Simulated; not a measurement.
# ZrNaKB2O6, PBE: a self-consistent calculation at fixed positions

Program: an electronic-structure code (development build), plane waves with its own PAW datasets. The cell is a crystal's, with a point defect. It was generated, and needn't be a real material.

## Input

Lengths are in Å, energies in eV and positions fractional. Keys for the starting density, mixing and convergence are left out.

```yaml
crystal:
  lattice:
    - [2.410088, 4.407301, 0.148189]
    - [-2.650348, 4.546016, 0.177984]
    - [0.047154, -2.776292, 5.825309]
  atoms:
    - { symbol: Zr, position: [0.990989, 0.968582, 0.995102] }
    - { symbol: Na, position: [0.252107, 0.205005, 0.63342] }
    - { symbol: K, position: [0.760306, 0.789397, 0.356402] }
    - { symbol: B, position: [0.420018, 0.393652, 0.225615] }
    - { symbol: B, position: [0.626538, 0.583697, 0.792782] }
    - { symbol: O, position: [0.259704, 0.207196, 0.199999] }
    - { symbol: O, position: [0.700175, 0.217815, 0.195644] }
    - { symbol: O, position: [0.242287, 0.689354, 0.174935] }
    - { symbol: O, position: [0.289662, 0.774202, 0.792163] }
    - { symbol: O, position: [0.749226, 0.759055, 0.788978] }
    - { symbol: O, position: [0.753713, 0.311064, 0.773865] }
kpoints:
  mp_grid: { grid: [4, 4, 3], shift: [0.5, 0.5, 0.5] }
magnetization:
  spin_polarized: false
scf:
  occupations: { method: gaussian, width: 0.0344 }
  lower_state_search: "off"
hamiltonian:
  pseudopotentials: { kind: paw }
  xc: pbe
basis:
  ecutwfc: 420
```

## Result

- Free energy: -10934.7767 eV per cell, -994.0706 eV per atom (its zero depends on the PAW datasets)
- Energy extrapolated to zero smearing: -10934.7767 eV per cell
- Valence electrons: 72
- k-points at the start of the run: 24
- Spin: not polarised

Electrons near each atom are the smooth valence density's integral over a sphere (radii in Å: Zr 1.40, Na 1.40, K 1.40, B 1.15, O 0.95). The spheres may overlap, only waves up to 11 Å⁻¹ are summed, and the values aren't ionic charges.

| Atom | Electrons |
|---|---|
| Zr 1 | 11.19 |
| Na 2 | 8.18 |
| K 3 | 7.92 |
| B 4 | 5.22 |
| B 5 | 5.97 |
| O 6 | 5.80 |
| O 7 | 6.08 |
| O 8 | 5.97 |
| O 9 | 5.89 |
| O 10 | 5.99 |
| O 11 | 6.04 |

Long-wave Fourier components of the smooth valence density, as its integral over the cell times exp(-iG·r), in electrons:

| h k l | d, Å | Re | Im |
|---|---|---|---|
| 0 0 1 | 5.922 | 10.5 | 1.23 |
| 0 1 0 | 4.411 | 8.37 | 0.78 |
| 1 1 -1 | 4.258 | 5.99 | 2.29 |
| 1 0 0 | 4.206 | 2.60 | -0.28 |
| 1 1 0 | 4.107 | 4.07 | 1.66 |
| 0 1 -1 | 3.948 | 6.91 | 4.37 |
| 1 0 -1 | 3.831 | 7.64 | -0.51 |
| 0 1 1 | 3.233 | 1.41 | 2.29 |
| 1 0 1 | 3.132 | 3.33 | 0.76 |
| 1 1 -2 | 3.042 | 0.02 | 2.38 |
| 0 0 2 | 2.961 | -20.4 | -4.55 |
| 1 1 1 | 2.881 | 25.6 | 1.73 |
| 0 1 -2 | 2.732 | 22.2 | 1.98 |
| 1 0 -2 | 2.704 | 24.3 | -2.70 |

This state isn't known to be the ground state.
